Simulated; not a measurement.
# La2Os4, a composed functional: a self-consistent calculation at fixed positions

Program: an electronic-structure code (development build), plane waves with its own PAW datasets. The cell is a known structure type with other elements put in, at an estimated volume. It was generated, and needn't be a real material.

## Input

Lengths are in Å, energies in eV and positions fractional. Keys for the starting density, mixing and convergence are left out.

```yaml
crystal:
  lattice:
    - [0.0, 3.804778, 3.804778]
    - [3.804778, 0.0, 3.804778]
    - [3.804778, 3.804778, 0.0]
  atoms:
    - { symbol: La, position: [0.0, 0.0, 0.0] }
    - { symbol: La, position: [0.25, 0.25, 0.25] }
    - { symbol: Os, position: [0.625, 0.625, 0.625] }
    - { symbol: Os, position: [0.125, 0.625, 0.625] }
    - { symbol: Os, position: [0.625, 0.625, 0.125] }
    - { symbol: Os, position: [0.625, 0.125, 0.625] }
kpoints:
  mp_grid: { grid: [4, 4, 4], shift: [0.0, 0.0, 0.0] }
magnetization:
  spin_polarized: false
scf:
  occupations: { method: fermi_dirac, width: 0.09 }
  lower_state_search: "off"
hamiltonian:
  pseudopotentials: { kind: paw }
  xc:
    exchange: { pbe: { weight: 1.0, kappa: 0.53, mu: 0.2756 } }
    correlation: pbe
basis:
  ecutwfc: 420
```

## Result

- Free energy: -58375.7185 eV per cell, -9729.2864 eV per atom (its zero depends on the PAW datasets)
- Energy extrapolated to zero smearing: -58375.6242 eV per cell
- Valence electrons: 86
- k-points at the start of the run: 8
- Spin: not polarised

Electrons near each atom are the smooth valence density's integral over a sphere (radii in Å: La 1.40, Os 1.40). The spheres may overlap, only waves up to 11 Å⁻¹ are summed, and the values aren't ionic charges.

| Atom | Electrons |
|---|---|
| La 1 | 8.48 |
| La 2 | 8.48 |
| Os 3 | 15.03 |
| Os 4 | 15.03 |
| Os 5 | 15.03 |
| Os 6 | 15.03 |

Long-wave Fourier components of the smooth valence density, as its integral over the cell times exp(-iG·r), in electrons:

| h k l | d, Å | Re | Im |
|---|---|---|---|
| 1 1 1 | 4.393 | -10.5 | -10.5 |
| 0 0 1 | 4.393 | -10.5 | 10.5 |
| 0 1 0 | 4.393 | -10.5 | 10.5 |
| 1 0 0 | 4.393 | -10.5 | 10.5 |
| 1 2 1 | 2.690 | 6.38 | 0.00 |
| 2 1 1 | 2.690 | 6.38 | 0.00 |
| 1 1 2 | 2.690 | 6.38 | 0.00 |
| 1 -1 0 | 2.690 | 6.38 | 0.00 |
| 0 1 -1 | 2.690 | 6.38 | 0.00 |
| 1 0 -1 | 2.690 | 6.38 | 0.00 |
| 0 1 2 | 2.294 | 11.4 | 11.4 |
| 0 2 1 | 2.294 | 11.4 | 11.4 |
| 1 0 2 | 2.294 | 11.4 | 11.4 |
| 1 2 0 | 2.294 | 11.4 | 11.4 |

This state isn't known to be the ground state.
